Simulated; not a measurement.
# S2Au3Cs, a composed functional: a self-consistent calculation at fixed positions

Program: an electronic-structure code (development build), plane waves with its own PAW datasets. The cell is strained, with displaced atoms. It was generated, and needn't be a real material.

## Input

Lengths are in Å, energies in eV and positions fractional. Keys for the starting density, mixing and convergence are left out.

```yaml
crystal:
  lattice:
    - [6.412565, 0.130231, -0.093336]
    - [-3.093499, 5.424824, 0.063544]
    - [-0.076574, 0.015987, 5.273023]
  atoms:
    - { symbol: S, position: [0.664552, 0.327268, 0.298532] }
    - { symbol: S, position: [0.318168, 0.642025, 0.712282] }
    - { symbol: Au, position: [0.493705, 0.99871, 0.0047] }
    - { symbol: Au, position: [0.995488, 0.49657, 0.011235] }
    - { symbol: Au, position: [0.528194, 0.495916, 0.006867] }
    - { symbol: Cs, position: [0.005352, 0.989432, 0.488169] }
kpoints:
  mp_grid: { grid: [3, 4, 4], shift: [0.5, 0.0, 0.0] }
magnetization:
  spin_polarized: false
scf:
  occupations: { method: fermi_dirac, width: 0.0182 }
  lower_state_search: "off"
hamiltonian:
  pseudopotentials: { kind: paw }
  xc:
    exchange: { pbe: { weight: 1.0, kappa: 0.588, mu: 0.2551 } }
    correlation: pbesol
basis:
  ecutwfc: 420
```

## Result

- Free energy: -47151.7072 eV per cell, -7858.6179 eV per atom (its zero depends on the PAW datasets)
- Energy extrapolated to zero smearing: -47151.7072 eV per cell
- Valence electrons: 78
- k-points at the start of the run: 26
- Spin: not polarised

Electrons near each atom are the smooth valence density's integral over a sphere (radii in Å: S 1.32, Au 1.40, Cs 1.40). The spheres may overlap, only waves up to 11 Å⁻¹ are summed, and the values aren't ionic charges.

| Atom | Electrons |
|---|---|
| S 1 | 5.50 |
| S 2 | 5.29 |
| Au 3 | 17.80 |
| Au 4 | 17.80 |
| Au 5 | 17.92 |
| Cs 6 | 6.66 |

Long-wave Fourier components of the smooth valence density, as the integral over the cell of the density times exp(-iG·r), in electrons:

| h k l | d, Å | Re | Im |
|---|---|---|---|
| 1 0 0 | 5.634 | -14.3 | 2.23 |
| 0 1 0 | 5.486 | -15.3 | -0.70 |
| 1 -1 0 | 5.436 | -15.0 | -4.29 |
| 0 0 1 | 5.271 | 39.6 | -2.66 |
| 1 0 -1 | 3.892 | -23.7 | 2.33 |
| 1 -1 -1 | 3.839 | -11.5 | -3.45 |
| 0 1 1 | 3.814 | -22.8 | -0.29 |
| 1 0 1 | 3.807 | -11.0 | 2.30 |
| 0 1 -1 | 3.788 | -11.5 | -0.79 |
| 1 -1 1 | 3.732 | -23.2 | -2.04 |
| 1 1 0 | 3.234 | -3.49 | -2.12 |
| 2 -1 0 | 3.203 | -2.48 | 4.66 |
| 1 -2 0 | 3.122 | -3.26 | 0.99 |
| 2 0 0 | 2.817 | 32.4 | -2.78 |

This state isn't known to be the ground state.
